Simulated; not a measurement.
# Ir2Cr4, PBE with spin-orbit coupling: a self-consistent calculation at fixed positions

Program: an electronic-structure code (development build), plane waves with its own PAW datasets. The cell is a known structure type with other elements put in, at an estimated volume. It was generated, and needn't be a real material.

## Input

Lengths are in Å, energies in eV and positions fractional. Keys for the starting density, mixing and convergence are left out.

```yaml
crystal:
  lattice:
    - [4.871221, 0.0, 0.0]
    - [0.0, 4.871221, 0.0]
    - [0.0, 0.0, 3.406281]
  atoms:
    - { symbol: Ir, position: [0.0, 0.0, 0.0] }
    - { symbol: Ir, position: [0.5, 0.5, 0.5] }
    - { symbol: Cr, position: [0.311, 0.311, 0.0] }
    - { symbol: Cr, position: [0.189, 0.811, 0.5] }
    - { symbol: Cr, position: [0.689, 0.689, 0.0] }
    - { symbol: Cr, position: [0.811, 0.189, 0.5] }
kpoints:
  mp_grid: { grid: [4, 4, 5], shift: [0.0, 0.0, 0.5] }
magnetization:
  noncollinear: true
  spin_orbit: true
scf:
  occupations: { method: fermi_dirac }
hamiltonian:
  pseudopotentials: { kind: paw_fr }
  xc: pbe
basis:
  ecutwfc: 420
```

## Result

- Free energy: -37432.8025 eV per cell, -6238.8004 eV per atom (its zero depends on the PAW datasets)
- Energy extrapolated to zero smearing: -37432.6782 eV per cell
- Valence electrons: 90
- k-points at the start of the run: 18
- Spin: spinor wavefunctions, with every site's spin moment under 0.01 μB

Electrons near each atom are the smooth valence density's integral over a sphere (radii in Å: Ir 1.40, Cr 1.40). The spheres may overlap, only waves up to 11 Å⁻¹ are summed, and the values aren't ionic charges.

| Atom | Electrons |
|---|---|
| Ir 1 | 17.49 |
| Ir 2 | 17.49 |
| Cr 3 | 14.77 |
| Cr 4 | 14.77 |
| Cr 5 | 14.77 |
| Cr 6 | 14.77 |

Long-wave Fourier components of the smooth valence density, as its integral over the cell times exp(-iG·r), in electrons:

| h k l | d, Å | Re | Im |
|---|---|---|---|
| 1 1 0 | 3.445 | 28.2 | 0.00 |
| 1 -1 0 | 3.445 | 28.2 | 0.00 |
| 0 1 1 | 2.792 | 4.99 | 0.00 |
| 0 1 -1 | 2.792 | 4.99 | 0.00 |
| 1 0 1 | 2.792 | 4.99 | 0.00 |
| 1 0 -1 | 2.792 | 4.99 | 0.00 |
| 0 2 0 | 2.436 | -7.50 | 0.00 |
| 2 0 0 | 2.436 | -7.50 | 0.00 |
| 1 1 1 | 2.422 | -27.4 | 0.00 |
| 1 1 -1 | 2.422 | -27.4 | 0.00 |
| 1 -1 1 | 2.422 | 27.4 | 0.00 |
| 1 -1 -1 | 2.422 | 27.4 | 0.00 |
| 1 2 0 | 2.179 | 18.6 | 0.00 |
| 1 -2 0 | 2.179 | -18.6 | 0.00 |

This state isn't known to be the ground state.
